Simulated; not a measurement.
# SrSn3Pd, PBE0: a self-consistent calculation at fixed positions

Program: an electronic-structure code (development build), plane waves with its own PAW datasets. The cell is a crystal's, with a point defect. It was generated, and needn't be a real material.

## Input

Lengths are in Å, energies in eV and positions fractional. Keys for the starting density, mixing and convergence are left out.

```yaml
crystal:
  lattice:
    - [-0.030456, 4.843594, -0.055825]
    - [4.774155, -0.030456, -0.051548]
    - [2.432276, 2.472008, -5.615848]
  atoms:
    - { symbol: Sr, position: [0.98248, 0.03839, 0.997933] }
    - { symbol: Sn, position: [0.659234, 0.636836, 0.719293] }
    - { symbol: Pd, position: [0.739039, 0.264893, 0.507639], spin: 1.0 }
    - { symbol: Sn, position: [0.23369, 0.743941, 0.51735] }
    - { symbol: Sn, position: [0.392329, 0.389291, 0.19291] }
kpoints:
  mp_grid: { grid: [2, 3, 2], shift: [0, 0, 0] }
magnetization:
  spin_polarized: true
scf:
  occupations: { method: gaussian, width: 0.0166 }
hamiltonian:
  pseudopotentials: { kind: paw }
  xc: pbe0
basis:
  ecutwfc: 420
```

## Result

The hybrid ran on the mesh above. Its free energy and density were then corrected to a 4×4×3 mesh, by adding the change that a PBE run showed between the two meshes.

- Free energy: -28605.3255 eV per cell, -5721.0651 eV per atom (its zero depends on the PAW datasets)
- Valence electrons: 70
- k-points at the start of the run: 8
- Spin: collinear
- Total spin moment of the cell: about 0.0 μB

Electrons near each atom are the smooth valence density's integral over a sphere (radii in Å: Sr 1.40, Sn 1.40, Pd 1.40). The spheres may overlap, only waves up to 11 Å⁻¹ are summed, and the values aren't ionic charges. The spin moments are the program's own, from other spheres that don't overlap.

| Atom | Electrons | Spin moment, μB |
|---|---|---|
| Sr 1 | 7.99 | 0.01 |
| Sn 2 | 12.56 | 0.02 |
| Pd 3 | 17.29 | 0.02 |
| Sn 4 | 12.37 | 0.00 |
| Sn 5 | 12.33 | 0.02 |

Long-wave Fourier components of the smooth valence density, as its integral over the cell times exp(-iG·r), in electrons:

| h k l | d, Å | Re | Im |
|---|---|---|---|
| 0 0 1 | 5.560 | -17.9 | 2.64 |
| 1 0 1 | 4.478 | -9.97 | -5.25 |
| 0 1 1 | 4.421 | -8.08 | -0.57 |
| 1 0 0 | 4.402 | -7.41 | 7.16 |
| 0 1 0 | 4.352 | -10.4 | -4.42 |
| 1 -1 0 | 3.422 | 1.15 | -2.30 |
| 1 1 1 | 3.377 | 1.17 | 0.59 |
| 1 0 2 | 2.977 | 11.9 | 7.45 |
| 0 1 2 | 2.959 | 12.0 | -0.11 |
| 1 1 2 | 2.928 | 27.0 | -1.45 |
| 1 -1 1 | 2.915 | 25.7 | 2.96 |
| 1 -1 -1 | 2.913 | 23.5 | 5.09 |
| 1 0 -1 | 2.910 | 13.9 | -7.71 |
| 0 1 -1 | 2.897 | 15.4 | -1.14 |

This state isn't known to be the ground state.
